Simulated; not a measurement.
# Sm3InC, r2SCAN +U: a self-consistent calculation at fixed positions

Program: an electronic-structure code (development build), plane waves with its own PAW datasets. The cell is a crystal's, with a point defect. It was generated, and needn't be a real material.

## Input

Lengths are in Å, energies in eV and positions fractional. Keys for the starting density, mixing and convergence are left out.

```yaml
crystal:
  lattice:
    - [4.847752, -0.032758, 0.016031]
    - [-0.032758, 4.839537, -0.095807]
    - [0.016031, -0.095807, 4.931912]
  atoms:
    - { symbol: Sm, position: [0.502935, 0.515103, 0.985614], spin: 5.0 }
    - { symbol: Sm, position: [0.028151, 0.49681, 0.49784], spin: 5.0 }
    - { symbol: In, position: [0.50645, 0.003674, 0.51311] }
    - { symbol: C, position: [0.495332, 0.491694, 0.509206] }
    - { symbol: Sm, position: [0.006135, 0.011701, 0.995572], spin: -5.0 }
kpoints:
  mp_grid: { grid: [4, 4, 4], shift: [0.0, 0.0, 0.0] }
magnetization:
  spin_polarized: true
scf:
  occupations: { method: gaussian, width: 0.1675 }
hamiltonian:
  pseudopotentials: { kind: paw }
  xc: r2scan
  hubbard:
    sites: [{ species: Sm, l: f, u: 5.58, j: 0.8 }]
    projectors: all-electron-ortho-atomic
basis:
  ecutwfc: 500
```

## Result

- Free energy: -30635.7698 eV per cell, -6127.1540 eV per atom (its zero depends on the PAW datasets)
- Energy extrapolated to zero smearing: -30635.7506 eV per cell
- Valence electrons: 65
- k-points at the start of the run: 36
- Spin: collinear
- Total spin moment of the cell: about 10.9 μB

Electrons near each atom are the smooth valence density's integral over a sphere (radii in Å: Sm 1.40, In 1.40, C 1.06). The spheres may overlap, only waves up to 11 Å⁻¹ are summed, and the values aren't ionic charges. The spin moments are the program's own, from other spheres that don't overlap.

| Atom | Electrons | Spin moment, μB |
|---|---|---|
| Sm 1 | 13.79 | 5.01 |
| Sm 2 | 13.83 | 4.97 |
| In 3 | 11.60 | -0.01 |
| C 4 | 3.73 | -0.08 |
| Sm 5 | 13.93 | 0.09 |

Long-wave Fourier components of the smooth valence density, as its integral over the cell times exp(-iG·r), in electrons:

| h k l | d, Å | Re | Im |
|---|---|---|---|
| 0 0 1 | 4.929 | -1.49 | 2.37 |
| 1 0 0 | 4.847 | -1.65 | -2.10 |
| 0 1 0 | 4.836 | -5.03 | -0.39 |
| 0 1 -1 | 3.522 | 4.38 | 0.68 |
| 1 0 1 | 3.467 | 1.82 | -0.35 |
| 1 -1 0 | 3.447 | 4.34 | 3.10 |
| 1 0 -1 | 3.446 | 1.92 | 2.87 |
| 1 1 0 | 3.401 | 4.15 | 0.11 |
| 0 1 1 | 3.386 | 4.19 | 0.76 |
| 1 -1 1 | 2.869 | 29.4 | -0.15 |
| 1 1 -1 | 2.830 | 28.9 | -4.36 |
| 1 -1 -1 | 2.783 | 28.6 | -1.34 |
| 1 1 1 | 2.769 | 28.4 | -3.07 |
| 0 0 2 | 2.465 | 28.8 | 0.58 |

This state isn't known to be the ground state. An open f shell has many self-consistent states, and a run often ends in a higher one.
